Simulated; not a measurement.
# Cu2F3, PBE +U with spin-orbit coupling: a self-consistent calculation at fixed positions

Program: an electronic-structure code (development build), plane waves with its own PAW datasets. The cell is a crystal's, with a point defect. It was generated, and needn't be a real material.

## Input

Lengths are in Å, energies in eV and positions fractional. Keys for the starting density, mixing and convergence are left out.

```yaml
crystal:
  lattice:
    - [4.539365, 0.016318, -0.055233]
    - [0.01614, 4.569684, 0.014891]
    - [-0.421046, 0.009445, 3.267555]
  atoms:
    - { symbol: Cu, position: [0.975894, 0.03235, 0.900603], spin: 1, spin_axis: [-0.1278, 0.00287, 0.9918] }
    - { symbol: Cu, position: [0.580134, 0.456705, 0.543426], spin: 1, spin_axis: [-0.1278, 0.00287, 0.9918] }
    - { symbol: F, position: [0.329943, 0.28843, 0.074646] }
    - { symbol: F, position: [0.194736, 0.820622, 0.45536] }
    - { symbol: F, position: [0.736064, 0.69224, 0.94639] }
kpoints:
  mp_grid: { grid: [4, 4, 6], shift: [0.0, 0.5, 0.0] }
magnetization:
  noncollinear: true
  spin_orbit: true
scf:
  occupations: { method: cold, width: 0.0141 }
hamiltonian:
  pseudopotentials: { kind: paw_fr }
  xc: pbe
  hubbard:
    projectors: all-electron-ortho-atomic
    sites: [{ species: Cu, l: d, u: 2.49, j: 0.41 }]
basis:
  ecutwfc: 420
```

## Result

- Free energy: -15672.6313 eV per cell, -3134.5263 eV per atom (its zero depends on the PAW datasets)
- Energy extrapolated to zero smearing: -15672.6313 eV per cell
- Valence electrons: 59
- k-points at the start of the run: 96
- Spin: spinor wavefunctions
- Total spin moment of the cell: about (0.7, 0.6, 0.4) μB

Electrons near each atom are the smooth valence density's integral over a sphere (radii in Å: Cu 1.40, F 0.96). The spheres may overlap, only waves up to 11 Å⁻¹ are summed, and the values aren't ionic charges. The spin moments are the program's own, under a smooth weight round each atom that overlaps its neighbours', so an atom can show some of a neighbour's spin and they needn't add up to the total.

| Atom | Electrons | Spin moment (x, y, z), μB |
|---|---|---|
| Cu 1 | 18.35 | 0.28, 0.26, 0.16 |
| Cu 2 | 18.61 | 0.25, 0.23, 0.15 |
| F 3 | 6.67 | 0.07, 0.06, 0.04 |
| F 4 | 6.64 | 0.06, 0.06, 0.04 |
| F 5 | 6.73 | 0.09, 0.08, 0.05 |

Eigenvalues of the Hubbard occupation matrices (spin and orbital together):

- Cu 1 3d: 0.59 0.98 0.98 0.99 0.99 0.99 1.00 1.00 1.00 1.00
- Cu 2 3d: 0.60 0.95 0.98 0.99 0.99 1.00 1.00 1.00 1.00 1.00

Long-wave Fourier components of the smooth valence density, as its integral over the cell times exp(-iG·r), in electrons:

| h k l | d, Å | Re | Im |
|---|---|---|---|
| 0 1 0 | 4.569 | -0.76 | -2.24 |
| 1 0 0 | 4.495 | 0.42 | 5.16 |
| 0 0 1 | 3.262 | 2.64 | 10.5 |
| 1 1 0 | 3.217 | 25.8 | -3.35 |
| 1 -1 0 | 3.192 | 31.2 | -12.3 |
| 1 0 -1 | 2.835 | 27.0 | -4.50 |
| 0 1 1 | 2.663 | 18.8 | 0.58 |
| 0 1 -1 | 2.647 | 18.5 | -6.64 |
| 1 0 1 | 2.480 | 9.90 | 5.54 |
| 1 -1 -1 | 2.410 | 13.7 | 3.45 |
| 1 1 -1 | 2.408 | -16.5 | -6.21 |
| 0 2 0 | 2.285 | 12.1 | 4.11 |
| 2 0 0 | 2.248 | 8.30 | -6.63 |
| 1 1 1 | 2.189 | -9.35 | 12.8 |

This state isn't known to be the ground state.
